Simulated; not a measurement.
# Sb2Ho6Fe, a composed functional: a self-consistent calculation at fixed positions

Program: an electronic-structure code (development build), plane waves with its own PAW datasets. The cell is strained, with displaced atoms. It was generated, and needn't be a real material.

## Input

Lengths are in Å, energies in eV and positions fractional. Keys for the starting density, mixing and convergence are left out.

```yaml
crystal:
  lattice:
    - [8.135813, -0.019994, -0.035505]
    - [-4.085222, 7.015716, 0.04805]
    - [-0.018181, 0.017914, 4.122041]
  atoms:
    - { symbol: Sb, position: [0.344844, 0.682937, 0.968114] }
    - { symbol: Sb, position: [0.670949, 0.335616, 0.999767] }
    - { symbol: Ho, position: [0.609747, 0.999456, 0.499491] }
    - { symbol: Ho, position: [0.40648, 0.407481, 0.496052] }
    - { symbol: Ho, position: [0.999885, 0.599768, 0.486618] }
    - { symbol: Fe, position: [0.987761, 0.993837, 0.496543] }
    - { symbol: Ho, position: [0.237979, 0.008111, 0.99483] }
    - { symbol: Ho, position: [0.774737, 0.764207, 0.995784] }
    - { symbol: Ho, position: [0.0036, 0.230349, 0.000586] }
kpoints:
  mp_grid: { grid: [3, 3, 5], shift: [0.0, 0.5, 0.5] }
magnetization:
  spin_polarized: false
scf:
  occupations: { method: fermi_dirac }
  lower_state_search: "off"
hamiltonian:
  pseudopotentials: { kind: paw }
  xc: { exchange: slater, correlation: lda }
basis:
  ecutwfc: 420
```

## Result

- Free energy: -83683.1726 eV per cell, -9298.1303 eV per atom (its zero depends on the PAW datasets)
- Energy extrapolated to zero smearing: -83681.2003 eV per cell
- Valence electrons: 172
- k-points at the start of the run: 23
- Spin: not polarised

Electrons near each atom are the smooth valence density's integral over a sphere (radii in Å: Sb 1.40, Ho 1.40, Fe 1.40). The spheres may overlap, only waves up to 11 Å⁻¹ are summed, and the values aren't ionic charges.

| Atom | Electrons |
|---|---|
| Sb 1 | 13.30 |
| Sb 2 | 13.31 |
| Ho 3 | 18.98 |
| Ho 4 | 18.95 |
| Ho 5 | 18.97 |
| Fe 6 | 15.69 |
| Ho 7 | 19.06 |
| Ho 8 | 19.11 |
| Ho 9 | 19.08 |

Long-wave Fourier components of the smooth valence density, as its integral over the cell times exp(-iG·r), in electrons:

| h k l | d, Å | Re | Im |
|---|---|---|---|
| 1 -1 0 | 7.050 | 14.3 | 0.25 |
| 1 0 0 | 7.021 | 13.0 | 2.83 |
| 0 1 0 | 7.005 | 13.5 | 1.20 |
| 0 0 1 | 4.122 | 8.79 | 1.04 |
| 2 -1 0 | 4.068 | 2.47 | -5.35 |
| 1 -2 0 | 4.059 | 2.18 | 8.25 |
| 1 1 0 | 4.042 | 2.34 | 5.41 |
| 1 -1 -1 | 3.577 | 6.70 | -2.49 |
| 0 1 1 | 3.566 | 4.37 | -0.74 |
| 1 0 -1 | 3.559 | 3.10 | 0.29 |
| 1 0 1 | 3.550 | 6.32 | -4.31 |
| 1 -1 1 | 3.540 | 2.96 | -2.90 |
| 0 1 -1 | 3.539 | 7.80 | -2.13 |
| 2 -2 0 | 3.525 | 11.5 | -0.92 |

This state isn't known to be the ground state.
